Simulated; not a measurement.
# BO4GeLi, r2SCAN: a self-consistent calculation at fixed positions

Program: an electronic-structure code (development build), plane waves with its own PAW datasets. The cell is strained, with displaced atoms. It was generated, and needn't be a real material.

## Input

Lengths are in Å, energies in eV and positions fractional. Keys for the starting density, mixing and convergence are left out.

```yaml
crystal:
  lattice:
    - [-0.183736, 4.537374, -0.109676]
    - [4.347507, -0.183736, 0.054176]
    - [2.04036, 2.260887, -3.582648]
  atoms:
    - { symbol: B, position: [0.761188, 0.244694, 0.482742] }
    - { symbol: O, position: [0.383148, 0.282346, 0.812901] }
    - { symbol: O, position: [0.701397, 0.155643, 0.290074] }
    - { symbol: O, position: [0.841459, 0.979366, 0.764269] }
    - { symbol: O, position: [0.03613, 0.597402, 0.262108] }
    - { symbol: Ge, position: [0.017281, 0.002117, 0.967509] }
    - { symbol: Li, position: [0.515385, 0.514343, 0.026639] }
kpoints:
  mp_grid: { grid: [5, 5, 5], shift: [0.5, 0.0, 0.5] }
magnetization:
  spin_polarized: false
scf:
  occupations: { method: fermi_dirac }
  lower_state_search: "off"
hamiltonian:
  pseudopotentials: { kind: paw }
  xc: r2scan
basis:
  ecutwfc: 500
```

## Result

- Free energy: -6941.6286 eV per cell, -991.6612 eV per atom (its zero depends on the PAW datasets)
- Energy extrapolated to zero smearing: -6941.6286 eV per cell
- Valence electrons: 44
- k-points at the start of the run: 63
- Spin: not polarised

Electrons near each atom are the smooth valence density's integral over a sphere (radii in Å: B 1.15, O 0.95, Ge 1.40, Li 1.40). The spheres may overlap, only waves up to 11 Å⁻¹ are summed, and the values aren't ionic charges.

| Atom | Electrons |
|---|---|
| B 1 | 5.20 |
| O 2 | 5.96 |
| O 3 | 6.08 |
| O 4 | 6.09 |
| O 5 | 5.92 |
| Ge 6 | 15.99 |
| Li 7 | 3.53 |

Long-wave Fourier components of the smooth valence density, as the integral over the cell of the density times exp(-iG·r), in electrons:

| h k l | d, Å | Re | Im |
|---|---|---|---|
| 1 0 1 | 3.897 | 9.90 | -6.38 |
| 1 0 0 | 3.737 | 10.8 | 5.04 |
| 0 1 0 | 3.736 | 11.1 | -7.03 |
| 0 1 1 | 3.666 | 10.4 | 8.25 |
| 0 0 1 | 3.551 | 11.4 | 1.33 |
| 1 -1 0 | 3.266 | 8.40 | -0.47 |
| 1 1 1 | 3.009 | 7.92 | 0.86 |
| 1 -1 1 | 2.465 | 12.3 | 12.8 |
| 1 -1 -1 | 2.347 | 13.9 | -15.3 |
| 1 1 2 | 2.314 | 5.31 | -9.40 |
| 1 1 0 | 2.278 | 9.79 | 10.7 |
| 2 0 1 | 2.261 | 0.50 | 0.17 |
| 0 2 1 | 2.168 | 0.70 | 3.10 |
| 1 0 2 | 2.139 | 2.96 | -1.27 |

This state isn't known to be the ground state.
